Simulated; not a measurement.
# LaCuGa3, PBEsol with spin-orbit coupling: a self-consistent calculation at fixed positions

Program: an electronic-structure code (development build), plane waves with its own PAW datasets. The cell matches entry 4344611 of the Crystallography Open Database, at 1.034 times its volume per atom.

## Input

Lengths are in Å, energies in eV and positions fractional. Keys for the starting density, mixing and convergence are left out.

```yaml
crystal:
  lattice:
    - [-2.16559185, 2.16559185, 5.2820078]
    - [2.16559185, -2.16559185, 5.2820078]
    - [2.16559185, 2.16559185, -5.2820078]
  atoms:
    - { symbol: La, position: [0.1336, 0.1336, 0.0] }
    - { symbol: Cu, position: [0.5204, 0.5204, 0.0], spin: 1, spin_axis: [0.35469, 0.35469, -0.8651] }
    - { symbol: Ga, position: [0.8827, 0.3827, 0.5] }
    - { symbol: Ga, position: [0.3827, 0.8827, 0.5] }
    - { symbol: Ga, position: [0.7515, 0.7515, 0.0] }
kpoints:
  mp_grid: { grid: [5, 5, 6], shift: [0.0, 0.0, 0.5] }
magnetization:
  noncollinear: true
  spin_orbit: true
scf:
  occupations: { method: cold, width: 0.0215 }
hamiltonian:
  pseudopotentials: { kind: paw_fr }
  xc: pbesol
basis:
  ecutwfc: 420
```

## Result

- Free energy: -23988.0670 eV per cell, -4797.6134 eV per atom (its zero depends on the PAW datasets)
- Energy extrapolated to zero smearing: -23988.0670 eV per cell
- Valence electrons: 69
- k-points at the start of the run: 75
- Spin: spinor wavefunctions, with every site's spin moment under 0.01 μB

Electrons near each atom are the smooth valence density's integral over a sphere (radii in Å: La 1.40, Cu 1.40, Ga 1.40). The spheres may overlap, only waves up to 11 Å⁻¹ are summed, and the values aren't ionic charges.

| Atom | Electrons |
|---|---|
| La 1 | 8.21 |
| Cu 2 | 18.61 |
| Ga 3 | 12.07 |
| Ga 4 | 12.07 |
| Ga 5 | 12.26 |

Long-wave Fourier components of the smooth valence density, as its integral over the cell times exp(-iG·r), in electrons:

| h k l | d, Å | Re | Im |
|---|---|---|---|
| 1 1 -1 | 5.282 | 6.77 | 10.8 |
| 0 1 0 | 4.007 | -12.1 | 8.08 |
| 0 1 -1 | 4.007 | -12.1 | 8.08 |
| 1 0 0 | 4.007 | -12.1 | 8.08 |
| 1 0 -1 | 4.007 | -12.1 | 8.08 |
| 0 0 1 | 3.063 | 9.52 | 0.00 |
| 1 -1 0 | 3.063 | 9.53 | 0.00 |
| 1 2 -2 | 2.732 | -15.8 | -5.33 |
| 1 2 -1 | 2.732 | -15.8 | -5.33 |
| 2 1 -2 | 2.732 | -15.8 | -5.33 |
| 2 1 -1 | 2.732 | -15.8 | -5.33 |
| 0 2 -1 | 2.650 | 2.80 | -23.2 |
| 1 1 0 | 2.650 | 2.79 | -23.2 |
| 1 1 -2 | 2.650 | 2.79 | -23.2 |

This state isn't known to be the ground state.
